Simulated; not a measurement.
# F6KYCs2, a composed functional: a self-consistent calculation at fixed positions

Program: an electronic-structure code (development build), plane waves with its own PAW datasets. The cell matches entry 1539460 of the Crystallography Open Database, at 0.967 times its volume per atom.

## Input

Lengths are in Å, energies in eV and positions fractional. Keys for the starting density, mixing and convergence are left out.

```yaml
crystal:
  lattice:
    - [0.0, 4.66994897, 4.66994897]
    - [4.66994897, 0.0, 4.66994897]
    - [4.66994897, 4.66994897, 0.0]
  atoms:
    - { symbol: F, position: [0.775, 0.225, 0.225] }
    - { symbol: F, position: [0.225, 0.775, 0.225] }
    - { symbol: F, position: [0.225, 0.775, 0.775] }
    - { symbol: F, position: [0.775, 0.225, 0.775] }
    - { symbol: F, position: [0.225, 0.225, 0.775] }
    - { symbol: F, position: [0.775, 0.775, 0.225] }
    - { symbol: K, position: [0.5, 0.5, 0.5] }
    - { symbol: "Y", position: [0.0, 0.0, 0.0] }
    - { symbol: Cs, position: [0.25, 0.25, 0.25] }
    - { symbol: Cs, position: [0.75, 0.75, 0.75] }
kpoints:
  mp_grid: { grid: [4, 4, 4], shift: [0.0, 0.0, 0.0] }
magnetization:
  spin_polarized: false
scf:
  occupations: { method: fermi_dirac }
  lower_state_search: "off"
hamiltonian:
  pseudopotentials: { kind: paw }
  xc: { exchange: { b88: 0.3, rpw86: 0.7 }, correlation: lyp }
basis:
  ecutwfc: 420
```

## Result

- Free energy: -21759.9320 eV per cell, -2175.9932 eV per atom (its zero depends on the PAW datasets)
- Energy extrapolated to zero smearing: -21759.9320 eV per cell
- Valence electrons: 80
- k-points at the start of the run: 8
- Spin: not polarised

Electrons near each atom are the smooth valence density's integral over a sphere (radii in Å: F 0.96, K 1.40, Y 1.40, Cs 1.40). The spheres may overlap, only waves up to 11 Å⁻¹ are summed, and the values aren't ionic charges.

| Atom | Electrons |
|---|---|
| F 1 | 6.72 |
| F 2 | 6.72 |
| F 3 | 6.72 |
| F 4 | 6.72 |
| F 5 | 6.72 |
| F 6 | 6.72 |
| K 7 | 7.90 |
| Y 8 | 9.36 |
| Cs 9 | 6.65 |
| Cs 10 | 6.65 |

Long-wave Fourier components of the smooth valence density, as its integral over the cell times exp(-iG·r), in electrons:

| h k l | d, Å | Re | Im |
|---|---|---|---|
| 0 0 1 | 5.392 | 7.20 | 0.00 |
| 0 1 0 | 5.392 | 7.20 | 0.00 |
| 1 0 0 | 5.392 | 7.20 | 0.00 |
| 1 1 1 | 5.392 | 7.20 | 0.00 |
| 0 1 1 | 4.670 | 17.1 | 0.00 |
| 1 0 1 | 4.670 | 17.1 | 0.00 |
| 1 1 0 | 4.670 | 17.1 | 0.00 |
| 1 2 1 | 3.302 | 7.96 | 0.00 |
| 2 1 1 | 3.302 | 7.96 | 0.00 |
| 0 1 -1 | 3.302 | 7.96 | 0.00 |
| 1 0 -1 | 3.302 | 7.96 | 0.00 |
| 1 1 2 | 3.302 | 7.96 | 0.00 |
| 1 -1 0 | 3.302 | 7.96 | 0.00 |
| 0 1 2 | 2.816 | -1.35 | 0.00 |

This state isn't known to be the ground state.
